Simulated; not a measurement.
# Cs4Hf2Se6, r2SCAN: a self-consistent calculation at fixed positions

Program: an electronic-structure code (development build), plane waves with its own PAW datasets. The cell is a known structure type with other elements put in, at an estimated volume. It was generated, and needn't be a real material.

## Input

Lengths are in Å, energies in eV and positions fractional. Keys for the starting density, mixing and convergence are left out.

```yaml
crystal:
  lattice:
    - [8.65952, 0.0, 0.0]
    - [0.0, 4.121619, 0.0]
    - [-1.459696, 0.0, 11.185556]
  atoms:
    - { symbol: Cs, position: [0.06445, 0.25, 0.65805] }
    - { symbol: Cs, position: [0.93555, 0.75, 0.34195] }
    - { symbol: Cs, position: [0.74973, 0.25, 0.00293] }
    - { symbol: Cs, position: [0.25027, 0.75, 0.99707] }
    - { symbol: Hf, position: [0.4096, 0.25, 0.33423] }
    - { symbol: Hf, position: [0.5904, 0.75, 0.66577] }
    - { symbol: Se, position: [0.13036, 0.25, 0.19044] }
    - { symbol: Se, position: [0.86964, 0.75, 0.80956] }
    - { symbol: Se, position: [0.45271, 0.25, 0.78917] }
    - { symbol: Se, position: [0.54729, 0.75, 0.21083] }
    - { symbol: Se, position: [0.69076, 0.25, 0.51355] }
    - { symbol: Se, position: [0.30924, 0.75, 0.48645] }
kpoints:
  mp_grid: { grid: [2, 5, 2], shift: [0.0, 0.5, 0.5] }
magnetization:
  spin_polarized: false
scf:
  occupations: { method: fermi_dirac }
  lower_state_search: "off"
hamiltonian:
  pseudopotentials: { kind: paw }
  xc: r2scan
basis:
  ecutwfc: 500
```

## Result

- Free energy: -87095.5690 eV per cell, -7257.9641 eV per atom (its zero depends on the PAW datasets)
- Energy extrapolated to zero smearing: -87095.5688 eV per cell
- Valence electrons: 184
- k-points at the start of the run: 6
- Spin: not polarised

Electrons near each atom are the smooth valence density's integral over a sphere (radii in Å: Cs 1.40, Hf 1.40, Se 1.40). The spheres may overlap, only waves up to 11 Å⁻¹ are summed, and the values aren't ionic charges.

| Atom | Electrons |
|---|---|
| Cs 1 | 6.73 |
| Cs 2 | 6.73 |
| Cs 3 | 6.73 |
| Cs 4 | 6.73 |
| Hf 5 | 23.52 |
| Hf 6 | 23.52 |
| Se 7 | 15.09 |
| Se 8 | 15.09 |
| Se 9 | 15.05 |
| Se 10 | 15.05 |
| Se 11 | 15.04 |
| Se 12 | 15.04 |

Long-wave Fourier components of the smooth valence density, as its integral over the cell times exp(-iG·r), in electrons:

| h k l | d, Å | Re | Im |
|---|---|---|---|
| 0 0 1 | 11.186 | -29.8 | 0.00 |
| 1 0 0 | 8.587 | -46.4 | 0.00 |
| 1 0 -1 | 7.282 | 55.7 | 0.00 |
| 1 0 1 | 6.422 | -6.90 | 0.00 |
| 0 0 2 | 5.593 | -32.7 | 0.00 |
| 1 0 -2 | 4.991 | 2.23 | 0.00 |
| 1 0 2 | 4.431 | 23.5 | 0.00 |
| 2 0 0 | 4.293 | 14.8 | 0.00 |
| 2 0 -1 | 4.194 | 0.68 | 0.00 |
| 0 1 1 | 3.867 | -23.6 | 0.00 |
| 0 1 -1 | 3.867 | 23.6 | 0.00 |
| 2 0 1 | 3.845 | 2.67 | 0.00 |
| 0 0 3 | 3.728 | -7.19 | 0.00 |
| 1 1 0 | 3.716 | -18.0 | 0.00 |

This state isn't known to be the ground state.
